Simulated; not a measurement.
# F4Co6Tl2, a composed functional: a self-consistent calculation at fixed positions

Program: an electronic-structure code (development build), plane waves with its own PAW datasets. The cell is a slab in vacuum. It was generated, and needn't be a real material.

## Input

Lengths are in Å, energies in eV and positions fractional. Keys for the starting density, mixing and convergence are left out.

```yaml
crystal:
  lattice:
    - [6.567565, 0.0, 0.0]
    - [0.014026, 3.910835, 0.0]
    - [0.0, 0.0, 17.645237]
  atoms:
    - { symbol: F, position: [0.857012, 0.50759, 0.139556] }
    - { symbol: F, position: [0.039257, 0.501091, 0.3499] }
    - { symbol: F, position: [0.322602, 0.510757, 0.099555] }
    - { symbol: F, position: [0.476089, 0.472225, 0.299367] }
    - { symbol: Co, position: [0.032295, 0.502661, 0.017056] }
    - { symbol: Co, position: [0.178605, 0.501089, 0.226487] }
    - { symbol: Tl, position: [0.09468, 0.990013, 0.126198] }
    - { symbol: Tl, position: [0.26209, 0.028119, 0.326756] }
    - { symbol: Co, position: [0.518932, 0.996657, 0.187674] }
    - { symbol: Co, position: [0.666943, 0.0172, 0.389231] }
    - { symbol: Co, position: [0.665297, 0.016816, 0.053091] }
    - { symbol: Co, position: [0.850474, 0.98948, 0.255934] }
kpoints:
  mp_grid: { grid: [3, 5, 1], shift: [0.5, 0.0, 0.0] }
magnetization:
  spin_polarized: false
scf:
  occupations: { method: gaussian, width: 0.0445 }
  lower_state_search: "off"
hamiltonian:
  pseudopotentials: { kind: paw }
  xc: { exchange: { rpbe: 0.29, rpw86: 0.71 }, correlation: pbesol }
basis:
  ecutwfc: 420
```

## Result

- Free energy: -57194.1908 eV per cell, -4766.1826 eV per atom (its zero depends on the PAW datasets)
- Energy extrapolated to zero smearing: -57194.1476 eV per cell
- Valence electrons: 156
- k-points at the start of the run: 8
- Spin: not polarised

Electrons near each atom are the smooth valence density's integral over a sphere (radii in Å: F 0.96, Co 1.39, Tl 1.40). The spheres may overlap, only waves up to 11 Å⁻¹ are summed, and the values aren't ionic charges.

| Atom | Electrons |
|---|---|
| F 1 | 6.61 |
| F 2 | 6.62 |
| F 3 | 6.61 |
| F 4 | 6.63 |
| Co 5 | 15.95 |
| Co 6 | 16.28 |
| Tl 7 | 11.35 |
| Tl 8 | 11.29 |
| Co 9 | 16.04 |
| Co 10 | 15.86 |
| Co 11 | 15.87 |
| Co 12 | 16.06 |

Long-wave Fourier components of the smooth valence density, as its integral over the cell times exp(-iG·r), in electrons:

| h k l | d, Å | Re | Im |
|---|---|---|---|
| 0 0 1 | 17.645 | 34.9 | -109 |
| 0 0 2 | 8.823 | -25.5 | -17.4 |
| 1 0 0 | 6.567 | 9.58 | 3.81 |
| 1 0 1 | 6.155 | 11.0 | -3.81 |
| 1 0 -1 | 6.155 | 16.2 | -0.25 |
| 0 0 3 | 5.882 | 18.3 | -9.78 |
| 1 0 2 | 5.268 | -0.33 | 8.97 |
| 1 0 -2 | 5.268 | 9.52 | 18.2 |
| 0 0 4 | 4.411 | 2.85 | -14.4 |
| 1 0 3 | 4.381 | 24.0 | 11.6 |
| 1 0 -3 | 4.381 | -5.20 | -0.93 |
| 0 1 0 | 3.911 | 20.8 | -2.70 |
| 0 1 1 | 3.818 | -11.3 | -17.7 |
| 0 1 -1 | 3.818 | -8.21 | 21.6 |

This state isn't known to be the ground state.
